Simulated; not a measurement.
# Ru5S8CoRb4, r2SCAN: a self-consistent calculation at fixed positions

Program: an electronic-structure code (development build), plane waves with its own PAW datasets. The cell is a crystal's, with a point defect. It was generated, and needn't be a real material.

## Input

Lengths are in Å, energies in eV and positions fractional. Keys for the starting density, mixing and convergence are left out.

```yaml
crystal:
  lattice:
    - [0.003683, -6.73129, 3.176181]
    - [5.266166, -0.031015, 3.116431]
    - [-5.334246, 6.701432, 6.282556]
  atoms:
    - { symbol: Ru, position: [0.02529, 0.980294, 0.00983] }
    - { symbol: Ru, position: [0.532588, 0.490132, 0.528834] }
    - { symbol: S, position: [0.219631, 0.766134, 0.460857] }
    - { symbol: S, position: [0.717094, 0.29541, 0.961844] }
    - { symbol: S, position: [0.281793, 0.728642, 0.024065] }
    - { symbol: S, position: [0.767964, 0.194891, 0.496021] }
    - { symbol: S, position: [0.085657, 0.176029, 0.851226] }
    - { symbol: S, position: [0.593868, 0.68471, 0.349233] }
    - { symbol: S, position: [0.382051, 0.301159, 0.619685] }
    - { symbol: S, position: [0.919094, 0.759516, 0.130331] }
    - { symbol: Ru, position: [0.984708, 0.52144, 0.988809] }
    - { symbol: Co, position: [0.510302, 0.981185, 0.532215] }
    - { symbol: Ru, position: [0.255848, 0.77621, 0.247953] }
    - { symbol: Ru, position: [0.727962, 0.220524, 0.761831] }
    - { symbol: Rb, position: [0.495387, 0.139184, 0.183614] }
    - { symbol: Rb, position: [0.970295, 0.672433, 0.674434] }
    - { symbol: Rb, position: [0.008116, 0.320867, 0.341071] }
    - { symbol: Rb, position: [0.52921, 0.844425, 0.841704] }
kpoints:
  mp_grid: { grid: [3, 3, 2], shift: [0.0, 0.5, 0.5] }
magnetization:
  spin_polarized: false
scf:
  occupations: { method: fermi_dirac }
  lower_state_search: "off"
hamiltonian:
  pseudopotentials: { kind: paw }
  xc: r2scan
basis:
  ecutwfc: 500
```

## Result

- Free energy: -54949.8473 eV per cell, -3052.7693 eV per atom (its zero depends on the PAW datasets)
- Energy extrapolated to zero smearing: -54949.6225 eV per cell
- Valence electrons: 181
- k-points at the start of the run: 9
- Spin: not polarised

Electrons near each atom are the smooth valence density's integral over a sphere (radii in Å: Ru 1.40, S 1.32, Co 1.39, Rb 1.40). The spheres may overlap, only waves up to 11 Å⁻¹ are summed, and the values aren't ionic charges.

| Atom | Electrons |
|---|---|
| Ru 1 | 15.30 |
| Ru 2 | 15.12 |
| S 3 | 5.30 |
| S 4 | 5.50 |
| S 5 | 5.53 |
| S 6 | 5.29 |
| S 7 | 5.35 |
| S 8 | 5.30 |
| S 9 | 5.49 |
| S 10 | 5.77 |
| Ru 11 | 15.24 |
| Co 12 | 16.34 |
| Ru 13 | 15.10 |
| Ru 14 | 15.12 |
| Rb 15 | 7.47 |
| Rb 16 | 7.47 |
| Rb 17 | 7.47 |
| Rb 18 | 7.48 |

Long-wave Fourier components of the smooth valence density, as its integral over the cell times exp(-iG·r), in electrons:

| h k l | d, Å | Re | Im |
|---|---|---|---|
| 0 0 1 | 10.046 | -0.09 | 4.62 |
| 1 0 0 | 6.925 | -3.59 | 4.45 |
| 1 0 -1 | 6.716 | 77.2 | 2.29 |
| 0 1 0 | 5.952 | 7.73 | 5.73 |
| 0 1 -1 | 5.282 | -17.4 | 5.17 |
| 1 1 -1 | 5.075 | 9.71 | 4.86 |
| 1 0 1 | 5.041 | 22.4 | -7.91 |
| 0 0 2 | 5.023 | 26.4 | -4.30 |
| 1 1 0 | 5.013 | 20.1 | -1.49 |
| 0 1 1 | 4.973 | 26.5 | 4.22 |
| 1 0 -2 | 4.805 | 5.70 | -8.12 |
| 1 1 -2 | 4.164 | -30.4 | -6.47 |
| 1 -1 0 | 4.140 | -38.2 | -8.14 |
| 1 1 1 | 4.063 | -3.45 | -2.86 |

This state isn't known to be the ground state.
